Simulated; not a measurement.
# O, PBE: a self-consistent calculation at fixed positions

Program: an electronic-structure code (development build), plane waves with its own PAW datasets. The cell is a known structure type with other elements put in, at an estimated volume. It was generated, and needn't be a real material.

## Input

Lengths are in Å, energies in eV and positions fractional. Keys for the starting density, mixing and convergence are left out.

```yaml
crystal:
  lattice:
    - [0.0, 1.537465, 1.537465]
    - [1.537465, 0.0, 1.537465]
    - [1.537465, 1.537465, 0.0]
  atoms:
    - { symbol: O, position: [0.0, 0.0, 0.0] }
kpoints:
  mp_grid: { grid: [10, 10, 10], shift: [0.0, 0.0, 0.0] }
magnetization:
  spin_polarized: false
scf:
  occupations: { method: fermi_dirac, width: 0.0122 }
  lower_state_search: "off"
hamiltonian:
  pseudopotentials: { kind: paw }
  xc: pbe
basis:
  ecutwfc: 420
```

## Result

- Free energy: -562.2014 eV per cell, -562.2014 eV per atom (its zero depends on the PAW datasets)
- Energy extrapolated to zero smearing: -562.2012 eV per cell
- Valence electrons: 6
- k-points at the start of the run: 47
- Spin: not polarised

Electrons near each atom are the smooth valence density's integral over a sphere (radii in Å: O 0.95). The spheres may overlap, only waves up to 11 Å⁻¹ are summed, and the values aren't ionic charges.

| Atom | Electrons |
|---|---|
| O 1 | 5.15 |

Long-wave Fourier components of the smooth valence density, as its integral over the cell times exp(-iG·r), in electrons:

| h k l | d, Å | Re | Im |
|---|---|---|---|
| 0 0 1 | 1.775 | 2.38 | 0.00 |
| 0 1 0 | 1.775 | 2.38 | 0.00 |
| 1 0 0 | 1.775 | 2.38 | 0.00 |
| 1 1 1 | 1.775 | 2.38 | 0.00 |
| 0 1 1 | 1.538 | 1.84 | 0.00 |
| 1 0 1 | 1.538 | 1.84 | 0.00 |
| 1 1 0 | 1.538 | 1.84 | 0.00 |
| 0 1 -1 | 1.087 | 0.72 | 0.00 |
| 1 0 -1 | 1.087 | 0.72 | 0.00 |
| 1 1 2 | 1.087 | 0.72 | 0.00 |
| 1 -1 0 | 1.087 | 0.72 | 0.00 |
| 1 2 1 | 1.087 | 0.72 | 0.00 |
| 2 1 1 | 1.087 | 0.72 | 0.00 |
| 0 1 2 | 0.927 | 0.37 | 0.00 |

This state isn't known to be the ground state.
